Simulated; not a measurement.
# CoW2BSi, PBE: a self-consistent calculation at fixed positions

Program: an electronic-structure code (development build), plane waves with its own PAW datasets. The cell is a crystal's, with a point defect. It was generated, and needn't be a real material.

## Input

Lengths are in Å, energies in eV and positions fractional. Keys for the starting density, mixing and convergence are left out.

```yaml
crystal:
  lattice:
    - [0.045226, 0.059053, 3.464387]
    - [3.718925, -2.28571, 1.740134]
    - [3.739115, 2.387116, -1.639419]
  atoms:
    - { symbol: Co, position: [0.984121, 0.97301, 0.010141] }
    - { symbol: W, position: [0.47546, 0.703124, 0.6957] }
    - { symbol: W, position: [0.577463, 0.23151, 0.321873] }
    - { symbol: B, position: [0.693423, 0.734987, 0.237918] }
    - { symbol: Si, position: [0.143855, 0.307165, 0.694942] }
kpoints:
  mp_grid: { grid: [6, 5, 5], shift: [0.5, 0.5, 0.0] }
magnetization:
  spin_polarized: false
scf:
  occupations: { method: fermi_dirac, width: 0.0518 }
  lower_state_search: "off"
hamiltonian:
  pseudopotentials: { kind: paw }
  xc: pbe
basis:
  ecutwfc: 420
```

## Result

- Free energy: -26687.8502 eV per cell, -5337.5700 eV per atom (its zero depends on the PAW datasets)
- Energy extrapolated to zero smearing: -26687.8385 eV per cell
- Valence electrons: 52
- k-points at the start of the run: 75
- Spin: not polarised

Electrons near each atom are the smooth valence density's integral over a sphere (radii in Å: Co 1.39, W 1.40, B 1.15, Si 1.40). The spheres may overlap, only waves up to 11 Å⁻¹ are summed, and the values aren't ionic charges.

| Atom | Electrons |
|---|---|
| Co 1 | 17.46 |
| W 2 | 12.58 |
| W 3 | 12.57 |
| B 4 | 3.02 |
| Si 5 | 4.50 |

Long-wave Fourier components of the smooth valence density, as its integral over the cell times exp(-iG·r), in electrons:

| h k l | d, Å | Re | Im |
|---|---|---|---|
| 0 0 1 | 4.042 | 6.30 | -0.53 |
| 0 1 0 | 3.945 | 11.5 | 2.13 |
| 0 1 1 | 3.727 | 1.57 | -0.66 |
| 1 1 0 | 3.171 | 16.2 | 2.62 |
| 1 0 -1 | 3.109 | 11.3 | 1.17 |
| 1 0 0 | 2.840 | -0.42 | 3.88 |
| 1 1 -1 | 2.748 | -1.23 | 2.47 |
| 0 1 -1 | 2.364 | 19.1 | 5.43 |
| 1 1 1 | 2.301 | 17.2 | 2.51 |
| 0 1 2 | 2.224 | 17.8 | 0.67 |
| 1 -1 -1 | 2.220 | 19.3 | -2.46 |
| 1 2 0 | 2.217 | 17.8 | 6.04 |
| 1 0 -2 | 2.207 | 18.5 | 1.42 |
| 0 2 1 | 2.176 | 14.2 | 4.94 |

This state isn't known to be the ground state.
